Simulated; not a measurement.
# Lu2Se2, r2SCAN: a self-consistent calculation at fixed positions

Program: an electronic-structure code (development build), plane waves with its own PAW datasets. The cell is a crystal's, with a point defect. It was generated, and needn't be a real material.

## Input

Lengths are in Å, energies in eV and positions fractional. Keys for the starting density, mixing and convergence are left out.

```yaml
crystal:
  lattice:
    - [-5.972252, 3.083536, 3.062911]
    - [2.852033, -0.100555, 2.89528]
    - [2.859868, 2.93941, -0.10839]
  atoms:
    - { symbol: Lu, position: [0.992024, 0.981249, 0.021232] }
    - { symbol: Se, position: [0.505338, 0.499722, 0.511481] }
    - { symbol: Lu, position: [0.244536, 0.764463, 0.73184] }
    - { symbol: Se, position: [0.733951, 0.253224, 0.23494] }
kpoints:
  mp_grid: { grid: [3, 5, 5], shift: [0.0, 0.0, 0.5] }
magnetization:
  spin_polarized: false
scf:
  occupations: { method: cold, width: 0.0155 }
  lower_state_search: "off"
hamiltonian:
  pseudopotentials: { kind: paw }
  xc: r2scan
basis:
  ecutwfc: 500
```

## Result

- Free energy: -40443.6822 eV per cell, -10110.9206 eV per atom (its zero depends on the PAW datasets)
- Energy extrapolated to zero smearing: -40443.6821 eV per cell
- Valence electrons: 82
- k-points at the start of the run: 38
- Spin: not polarised

Electrons near each atom are the smooth valence density's integral over a sphere (radii in Å: Lu 1.40, Se 1.40). The spheres may overlap, only waves up to 11 Å⁻¹ are summed, and the values aren't ionic charges.

| Atom | Electrons |
|---|---|
| Lu 1 | 22.89 |
| Se 2 | 14.91 |
| Lu 3 | 22.89 |
| Se 4 | 14.92 |

Long-wave Fourier components of the smooth valence density, as its integral over the cell times exp(-iG·r), in electrons:

| h k l | d, Å | Re | Im |
|---|---|---|---|
| 1 0 0 | 6.979 | 7.40 | -6.54 |
| 0 0 1 | 3.603 | 5.55 | 4.98 |
| 0 1 0 | 3.563 | 8.00 | 8.78 |
| 2 0 0 | 3.490 | 0.15 | -2.37 |
| 1 0 -1 | 3.454 | -0.26 | 5.28 |
| 1 -1 -1 | 3.441 | 6.63 | 7.33 |
| 1 -1 0 | 3.440 | 0.18 | -5.40 |
| 0 1 1 | 3.288 | 0.01 | -2.35 |
| 1 0 1 | 2.998 | 55.5 | 2.08 |
| 1 1 0 | 2.961 | 55.2 | 2.40 |
| 2 -1 -1 | 2.917 | 54.7 | 4.09 |
| 2 -1 0 | 2.760 | 5.64 | 6.39 |
| 2 0 -1 | 2.756 | 7.31 | 9.67 |
| 1 1 1 | 2.658 | 6.74 | 7.58 |

This state isn't known to be the ground state.
